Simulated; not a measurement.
# Sr2OsBr6, a composed functional: a self-consistent calculation at fixed positions

Program: an electronic-structure code (development build), plane waves with its own PAW datasets. The cell is a known structure type with other elements put in, at an estimated volume. It was generated, and needn't be a real material.

## Input

Lengths are in Å, energies in eV and positions fractional. Keys for the starting density, mixing and convergence are left out.

```yaml
crystal:
  lattice:
    - [0.0, 5.04697, 5.04697]
    - [5.04697, 0.0, 5.04697]
    - [5.04697, 5.04697, 0.0]
  atoms:
    - { symbol: Sr, position: [0.25, 0.25, 0.25] }
    - { symbol: Sr, position: [0.75, 0.75, 0.75] }
    - { symbol: Os, position: [0.0, 0.0, 0.0] }
    - { symbol: Br, position: [0.756, 0.244, 0.244] }
    - { symbol: Br, position: [0.244, 0.756, 0.244] }
    - { symbol: Br, position: [0.244, 0.756, 0.756] }
    - { symbol: Br, position: [0.756, 0.244, 0.756] }
    - { symbol: Br, position: [0.244, 0.244, 0.756] }
    - { symbol: Br, position: [0.756, 0.756, 0.244] }
kpoints:
  mp_grid: { grid: [2, 2, 2], shift: [0, 0, 0] }
magnetization:
  spin_polarized: false
scf:
  occupations: { method: fermi_dirac }
hamiltonian:
  pseudopotentials: { kind: paw }
  xc: { preset: r2scan0, exx: 0.149 }
basis:
  ecutwfc: 500
```

## Result

The hybrid ran on the mesh above. Its free energy and density were then corrected to a 3×3×3 mesh, by adding the change that an r2SCAN run showed between the two meshes.

- Free energy: -35273.1356 eV per cell, -3919.2373 eV per atom (its zero depends on the PAW datasets)
- Valence electrons: 78
- k-points at the start of the run: 3
- Spin: not polarised

Electrons near each atom are the smooth valence density's integral over a sphere (radii in Å: Sr 1.40, Os 1.40, Br 1.40). The spheres may overlap, only waves up to 11 Å⁻¹ are summed, and the values aren't ionic charges.

| Atom | Electrons |
|---|---|
| Sr 1 | 7.83 |
| Sr 2 | 7.83 |
| Os 3 | 15.11 |
| Br 4 | 6.22 |
| Br 5 | 6.22 |
| Br 6 | 6.22 |
| Br 7 | 6.22 |
| Br 8 | 6.22 |
| Br 9 | 6.22 |

Long-wave Fourier components of the smooth valence density, as its integral over the cell times exp(-iG·r), in electrons:

| h k l | d, Å | Re | Im |
|---|---|---|---|
| 0 0 1 | 5.828 | 14.9 | 0.00 |
| 0 1 0 | 5.828 | 14.9 | 0.00 |
| 1 0 0 | 5.828 | 14.9 | 0.00 |
| 1 1 1 | 5.828 | 14.9 | 0.00 |
| 0 1 1 | 5.047 | 9.47 | 0.00 |
| 1 0 1 | 5.047 | 9.47 | 0.00 |
| 1 1 0 | 5.047 | 9.47 | 0.00 |
| 0 1 -1 | 3.569 | 13.9 | 0.00 |
| 1 0 -1 | 3.569 | 13.9 | 0.00 |
| 1 1 2 | 3.569 | 13.9 | 0.00 |
| 1 2 1 | 3.569 | 13.9 | 0.00 |
| 1 -1 0 | 3.569 | 13.9 | 0.00 |
| 2 1 1 | 3.569 | 13.9 | 0.00 |
| 0 1 2 | 3.043 | 9.11 | 0.00 |

This state isn't known to be the ground state.
